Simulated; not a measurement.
# FeI2, PBE: a self-consistent calculation at fixed positions

Program: an electronic-structure code (development build), plane waves with its own PAW datasets. The cell is a slab in vacuum. It was generated, and needn't be a real material.

## Input

Lengths are in Å, energies in eV and positions fractional. Keys for the starting density, mixing and convergence are left out.

```yaml
crystal:
  lattice:
    - [3.973104, 0.0, 0.0]
    - [0.122686, 6.684592, 0.0]
    - [0.0, 0.0, 14.675905]
  atoms:
    - { symbol: Fe, position: [0.244869, 0.999433, 0.118215] }
    - { symbol: I, position: [0.760257, 0.242938, 0.196221] }
    - { symbol: I, position: [0.777874, 0.74949, 0.040513] }
kpoints:
  mp_grid: { grid: [5, 3, 1], shift: [0.5, 0.0, 0.0] }
magnetization:
  spin_polarized: false
scf:
  occupations: { method: fermi_dirac }
  lower_state_search: "off"
hamiltonian:
  pseudopotentials: { kind: paw }
  xc: pbe
basis:
  ecutwfc: 420
```

## Result

- Free energy: -19504.3346 eV per cell, -6501.4449 eV per atom (its zero depends on the PAW datasets)
- Energy extrapolated to zero smearing: -19504.1500 eV per cell
- Valence electrons: 50
- k-points at the start of the run: 8
- Spin: not polarised

Electrons near each atom are the smooth valence density's integral over a sphere (radii in Å: Fe 1.40, I 1.40). The spheres may overlap, only waves up to 11 Å⁻¹ are summed, and the values aren't ionic charges.

| Atom | Electrons |
|---|---|
| Fe 1 | 15.01 |
| I 2 | 15.02 |
| I 3 | 15.02 |

Long-wave Fourier components of the smooth valence density, as its integral over the cell times exp(-iG·r), in electrons:

| h k l | d, Å | Re | Im |
|---|---|---|---|
| 0 0 1 | 14.676 | 33.1 | -30.4 |
| 0 0 2 | 7.338 | 2.70 | -31.9 |
| 0 1 0 | 6.685 | 15.4 | 0.07 |
| 0 1 1 | 6.083 | 0.72 | -1.00 |
| 0 1 -1 | 6.083 | 21.0 | 19.8 |
| 0 1 2 | 4.942 | -1.17 | 8.54 |
| 0 1 -2 | 4.942 | 2.50 | 36.7 |
| 0 0 3 | 4.892 | -10.2 | -13.2 |
| 1 0 0 | 3.972 | 3.39 | 11.6 |
| 0 1 3 | 3.948 | 6.68 | 9.42 |
| 0 1 -3 | 3.948 | -23.3 | 29.1 |
| 1 0 1 | 3.834 | 8.42 | 4.62 |
| 1 0 -1 | 3.834 | -3.18 | 7.74 |
| 0 0 4 | 3.669 | -3.77 | -0.68 |

This state isn't known to be the ground state.
